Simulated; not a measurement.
# CaF11Pr2Pd, a composed functional +U: a self-consistent calculation at fixed positions

Program: an electronic-structure code (development build), plane waves with its own PAW datasets. The cell is a known structure type with other elements put in, then strained and with its atoms displaced. It was generated, and needn't be a real material.

## Input

Lengths are in Å, energies in eV and positions fractional. Keys for the starting density, mixing and convergence are left out.

```yaml
crystal:
  lattice:
    - [6.05598, -1.78931, 5.003577]
    - [-0.729942, 5.845598, 0.144188]
    - [-2.458318, -1.968211, 5.120758]
  atoms:
    - { symbol: Ca, position: [0.01136, 0.019516, 0.988814] }
    - { symbol: F, position: [0.333952, 0.729118, 0.283379] }
    - { symbol: F, position: [0.644009, 0.267272, 0.749859] }
    - { symbol: F, position: [0.502927, 0.506148, 0.507567] }
    - { symbol: F, position: [0.695278, 0.192534, 0.228185] }
    - { symbol: F, position: [0.289189, 0.788126, 0.785061] }
    - { symbol: Pr, position: [0.216959, 0.51299, 0.520602] }
    - { symbol: Pr, position: [0.767102, 0.492263, 0.526176] }
    - { symbol: Pd, position: [0.498871, 0.00855, 0.019151] }
    - { symbol: F, position: [0.988771, 0.342581, 0.347463] }
    - { symbol: F, position: [0.014702, 0.687471, 0.670701] }
    - { symbol: F, position: [0.313129, 0.226508, 0.205863] }
    - { symbol: F, position: [0.684252, 0.794511, 0.827807] }
    - { symbol: F, position: [0.095576, 0.254466, 0.750989] }
    - { symbol: F, position: [0.894561, 0.753584, 0.275218] }
kpoints:
  mp_grid: { grid: [3, 3, 3], shift: [0.5, 0.5, 0.0] }
magnetization:
  spin_polarized: false
scf:
  occupations: { method: fermi_dirac }
hamiltonian:
  pseudopotentials: { kind: paw }
  xc: { exchange: r2scan, correlation: pbesol }
  hubbard:
    projectors: all-electron-ortho-atomic
    sites:
      - { species: Pd, l: d, u_eff: 3.22 }
      - { species: Pr, l: f, u_eff: 6.89 }
basis:
  ecutwfc: 500
```

## Result

- Free energy: -31670.7689 eV per cell, -2111.3846 eV per atom (its zero depends on the PAW datasets)
- Energy extrapolated to zero smearing: -31670.6438 eV per cell
- Valence electrons: 131
- k-points at the start of the run: 14
- Spin: not polarised

Electrons near each atom are the smooth valence density's integral over a sphere (radii in Å: Ca 1.40, F 0.96, Pr 1.40, Pd 1.40). The spheres may overlap, only waves up to 11 Å⁻¹ are summed, and the values aren't ionic charges.

| Atom | Electrons |
|---|---|
| Ca 1 | 8.37 |
| F 2 | 6.81 |
| F 3 | 6.82 |
| F 4 | 6.80 |
| F 5 | 6.74 |
| F 6 | 6.80 |
| Pr 7 | 10.81 |
| Pr 8 | 10.66 |
| Pd 9 | 16.71 |
| F 10 | 6.86 |
| F 11 | 6.88 |
| F 12 | 6.72 |
| F 13 | 6.73 |
| F 14 | 6.82 |
| F 15 | 6.76 |

Eigenvalues of the Hubbard occupation matrices (for one spin):

- Pr 7 4f: 0.01 0.02 0.02 0.03 0.03 0.06 0.78
- Pr 8 4f: 0.01 0.02 0.02 0.02 0.03 0.05 0.82
- Pd 9 4d: 0.28 0.94 0.99 0.99 0.99

Long-wave Fourier components of the smooth valence density, as its integral over the cell times exp(-iG·r), in electrons:

| h k l | d, Å | Re | Im |
|---|---|---|---|
| 1 0 0 | 7.471 | -3.73 | -0.97 |
| 0 0 1 | 5.650 | -4.61 | 1.69 |
| 0 1 0 | 5.531 | -3.59 | -0.50 |
| 1 0 1 | 5.129 | -14.3 | 3.28 |
| 1 -1 0 | 5.071 | -16.4 | -0.45 |
| 1 -1 1 | 4.594 | -3.66 | 1.96 |
| 0 1 -1 | 4.369 | 56.0 | 0.90 |
| 1 0 -1 | 4.067 | -11.0 | -2.39 |
| 1 1 0 | 4.006 | -5.27 | 2.17 |
| 2 0 0 | 3.736 | 5.12 | -4.09 |
| 0 1 1 | 3.636 | 36.4 | -5.37 |
| 2 -1 1 | 3.576 | 1.53 | 0.23 |
| 2 0 1 | 3.524 | 40.3 | -2.27 |
| 2 -1 0 | 3.515 | 34.2 | 3.40 |

This state isn't known to be the ground state.
